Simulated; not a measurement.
# CrF6K2Na, PBE: a self-consistent calculation at fixed positions

Program: an electronic-structure code (development build), plane waves with its own PAW datasets. The cell is strained, with displaced atoms. It was generated, and needn't be a real material.

## Input

Lengths are in Å, energies in eV and positions fractional. Keys for the starting density, mixing and convergence are left out.

```yaml
crystal:
  lattice:
    - [0.031625, 4.147699, 3.866705]
    - [4.087575, 0.042735, 3.855595]
    - [4.076544, 4.125559, 0.053765]
  atoms:
    - { symbol: Cr, position: [0.977204, 0.997298, 0.02633] }
    - { symbol: F, position: [0.746206, 0.231138, 0.228431] }
    - { symbol: F, position: [0.256425, 0.764951, 0.219312] }
    - { symbol: F, position: [0.212832, 0.758344, 0.788343] }
    - { symbol: F, position: [0.775317, 0.205257, 0.791301] }
    - { symbol: F, position: [0.207462, 0.237386, 0.765154] }
    - { symbol: F, position: [0.774123, 0.76494, 0.221289] }
    - { symbol: K, position: [0.235174, 0.262349, 0.261319] }
    - { symbol: K, position: [0.74004, 0.770778, 0.737851] }
    - { symbol: Na, position: [0.48544, 0.506456, 0.504128] }
kpoints:
  mp_grid: { grid: [4, 4, 4], shift: [0.5, 0.5, 0.0] }
magnetization:
  spin_polarized: false
scf:
  occupations: { method: fermi_dirac }
  lower_state_search: "off"
hamiltonian:
  pseudopotentials: { kind: paw }
  xc: pbe
basis:
  ecutwfc: 420
```

## Result

- Free energy: -12798.2036 eV per cell, -1279.8204 eV per atom (its zero depends on the PAW datasets)
- Energy extrapolated to zero smearing: -12798.0057 eV per cell
- Valence electrons: 83
- k-points at the start of the run: 32
- Spin: not polarised

Electrons near each atom are the smooth valence density's integral over a sphere (radii in Å: Cr 1.40, F 0.96, K 1.40, Na 1.40). The spheres may overlap, only waves up to 11 Å⁻¹ are summed, and the values aren't ionic charges.

| Atom | Electrons |
|---|---|
| Cr 1 | 15.82 |
| F 2 | 6.79 |
| F 3 | 6.74 |
| F 4 | 6.75 |
| F 5 | 6.78 |
| F 6 | 6.78 |
| F 7 | 6.85 |
| K 8 | 7.86 |
| K 9 | 7.86 |
| Na 10 | 8.72 |

Long-wave Fourier components of the smooth valence density, as its integral over the cell times exp(-iG·r), in electrons:

| h k l | d, Å | Re | Im |
|---|---|---|---|
| 1 1 1 | 4.668 | 9.57 | 0.09 |
| 1 0 0 | 4.619 | 8.56 | 1.07 |
| 0 1 0 | 4.602 | 8.62 | 0.75 |
| 0 0 1 | 4.583 | 9.57 | -1.76 |
| 1 0 1 | 4.115 | 18.5 | 3.01 |
| 0 1 1 | 4.066 | 18.4 | 0.61 |
| 1 1 0 | 3.834 | 18.1 | 3.68 |
| 1 1 2 | 2.899 | 15.6 | -0.12 |
| 1 -1 0 | 2.885 | 14.9 | 5.49 |
| 2 1 1 | 2.828 | 14.9 | 4.99 |
| 1 2 1 | 2.804 | 14.9 | -2.99 |
| 0 1 -1 | 2.782 | 15.0 | 0.70 |
| 1 0 -1 | 2.775 | 14.6 | 1.48 |
| 2 1 2 | 2.479 | 2.26 | 0.68 |

This state isn't known to be the ground state.
